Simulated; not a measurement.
# CoF3Tl, LDA: a self-consistent calculation at fixed positions

Program: an electronic-structure code (development build), plane waves with its own PAW datasets. The cell is a known structure type with other elements put in, at an estimated volume. It was generated, and needn't be a real material.

## Input

Lengths are in Å, energies in eV and positions fractional. Keys for the starting density, mixing and convergence are left out.

```yaml
crystal:
  lattice:
    - [4.14715679, 0.0, 0.0]
    - [0.0, 4.14715679, 0.0]
    - [0.0, 0.0, 4.14715679]
  atoms:
    - { symbol: Co, position: [0.0, 0.0, 0.0], spin: 3.0 }
    - { symbol: F, position: [0.5, 0.0, 0.0] }
    - { symbol: F, position: [0.0, 0.5, 0.0] }
    - { symbol: F, position: [0.0, 0.0, 0.5] }
    - { symbol: Tl, position: [0.5, 0.5, 0.5] }
kpoints:
  mp_grid: { grid: [4, 4, 4], shift: [0.5, 0.5, 0.5] }
magnetization:
  spin_polarized: true
scf:
  occupations: { method: gaussian, width: 0.0334 }
hamiltonian:
  pseudopotentials: { kind: paw }
  xc: lda
basis:
  ecutwfc: 420
```

## Result

- Free energy: -18590.1603 eV per cell, -3718.0321 eV per atom (its zero depends on the PAW datasets)
- Energy extrapolated to zero smearing: -18590.1560 eV per cell
- Valence electrons: 51
- k-points at the start of the run: 4
- Spin: collinear
- Total spin moment of the cell: about 3.0 μB

Electrons near each atom are the smooth valence density's integral over a sphere (radii in Å: Co 1.39, F 0.96, Tl 1.40). The spheres may overlap, only waves up to 11 Å⁻¹ are summed, and the values aren't ionic charges. The spin moments are the program's own, from other spheres that don't overlap.

| Atom | Electrons | Spin moment, μB |
|---|---|---|
| Co 1 | 16.30 | 2.56 |
| F 2 | 6.66 | 0.10 |
| F 3 | 6.66 | 0.10 |
| F 4 | 6.66 | 0.10 |
| Tl 5 | 11.12 | 0.00 |

Long-wave Fourier components of the smooth valence density, as its integral over the cell times exp(-iG·r), in electrons:

| h k l | d, Å | Re | Im |
|---|---|---|---|
| 0 0 1 | 4.147 | 11.2 | 0.00 |
| 0 1 0 | 4.147 | 11.2 | 0.00 |
| 1 0 0 | 4.147 | 11.2 | 0.00 |
| 0 1 1 | 2.933 | 13.6 | 0.00 |
| 0 1 -1 | 2.933 | 13.6 | 0.00 |
| 1 0 1 | 2.933 | 13.6 | 0.00 |
| 1 0 -1 | 2.933 | 13.6 | 0.00 |
| 1 1 0 | 2.933 | 13.6 | 0.00 |
| 1 -1 0 | 2.933 | 13.6 | 0.00 |
| 1 1 1 | 2.394 | -8.36 | 0.00 |
| 1 1 -1 | 2.394 | -8.36 | 0.00 |
| 1 -1 1 | 2.394 | -8.36 | 0.00 |
| 1 -1 -1 | 2.394 | -8.36 | 0.00 |
| 0 0 2 | 2.074 | 26.3 | 0.00 |

This state isn't known to be the ground state.
